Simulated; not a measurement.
# Co6Sm2Ge4, PBE: a self-consistent calculation at fixed positions

Program: an electronic-structure code (development build), plane waves with its own PAW datasets. The cell is disordered. It was generated, and needn't be a real material.

## Input

Lengths are in Å, energies in eV and positions fractional. Keys for the starting density, mixing and convergence are left out.

```yaml
crystal:
  lattice:
    - [6.459407, -0.223522, -1.125891]
    - [-0.272697, 5.663552, -0.086511]
    - [-0.153879, -0.374476, 5.031274]
  atoms:
    - { symbol: Co, position: [0.958983, 0.984005, 0.764784] }
    - { symbol: Co, position: [0.645859, 0.8292, 0.866664] }
    - { symbol: Co, position: [0.332501, 0.665579, 0.963823] }
    - { symbol: Co, position: [0.867414, 0.212824, 0.222685] }
    - { symbol: Co, position: [0.905991, 0.638669, 0.466081] }
    - { symbol: Co, position: [0.547534, 0.516276, 0.333822] }
    - { symbol: Sm, position: [0.26756, 0.09116, 0.22474] }
    - { symbol: Sm, position: [0.530455, 0.282726, 0.807328] }
    - { symbol: Ge, position: [0.889505, 0.568168, 0.006788] }
    - { symbol: Ge, position: [0.667959, 0.916742, 0.371456] }
    - { symbol: Ge, position: [0.264955, 0.667057, 0.476616] }
    - { symbol: Ge, position: [0.083866, 0.357608, 0.691966] }
kpoints:
  mp_grid: { grid: [3, 3, 4], shift: [0.5, 0.0, 0.0] }
magnetization:
  spin_polarized: false
scf:
  occupations: { method: fermi_dirac }
  lower_state_search: "off"
hamiltonian:
  pseudopotentials: { kind: paw }
  xc: pbe
basis:
  ecutwfc: 420
```

## Result

- Free energy: -64416.4540 eV per cell, -5368.0378 eV per atom (its zero depends on the PAW datasets)
- Energy extrapolated to zero smearing: -64415.6459 eV per cell
- Valence electrons: 190
- k-points at the start of the run: 19
- Spin: not polarised

Electrons near each atom are the smooth valence density's integral over a sphere (radii in Å: Co 1.39, Sm 1.40, Ge 1.40). The spheres may overlap, only waves up to 11 Å⁻¹ are summed, and the values aren't ionic charges.

| Atom | Electrons |
|---|---|
| Co 1 | 16.82 |
| Co 2 | 16.86 |
| Co 3 | 16.88 |
| Co 4 | 16.79 |
| Co 5 | 17.20 |
| Co 6 | 16.93 |
| Sm 7 | 13.94 |
| Sm 8 | 13.96 |
| Ge 9 | 13.28 |
| Ge 10 | 13.37 |
| Ge 11 | 13.25 |
| Ge 12 | 13.43 |

Long-wave Fourier components of the smooth valence density, as its integral over the cell times exp(-iG·r), in electrons:

| h k l | d, Å | Re | Im |
|---|---|---|---|
| 1 0 0 | 6.399 | 4.86 | 17.2 |
| 0 1 0 | 5.621 | -12.9 | 19.4 |
| 0 0 1 | 4.919 | 0.35 | -1.85 |
| 1 -1 0 | 4.446 | 7.04 | 20.2 |
| 1 0 -1 | 4.360 | -13.3 | -9.17 |
| 1 1 0 | 4.031 | 2.28 | -0.60 |
| 0 1 -1 | 3.913 | 13.0 | -8.72 |
| 1 0 1 | 3.560 | -3.24 | 9.36 |
| 0 1 1 | 3.522 | 1.37 | 2.13 |
| 1 1 -1 | 3.491 | 26.2 | -2.60 |
| 1 -1 -1 | 3.401 | 6.21 | -2.78 |
| 1 -1 1 | 3.204 | -11.8 | 13.1 |
| 2 0 0 | 3.199 | 7.18 | 15.8 |
| 2 0 -1 | 2.978 | -19.8 | -10.4 |

This state isn't known to be the ground state.
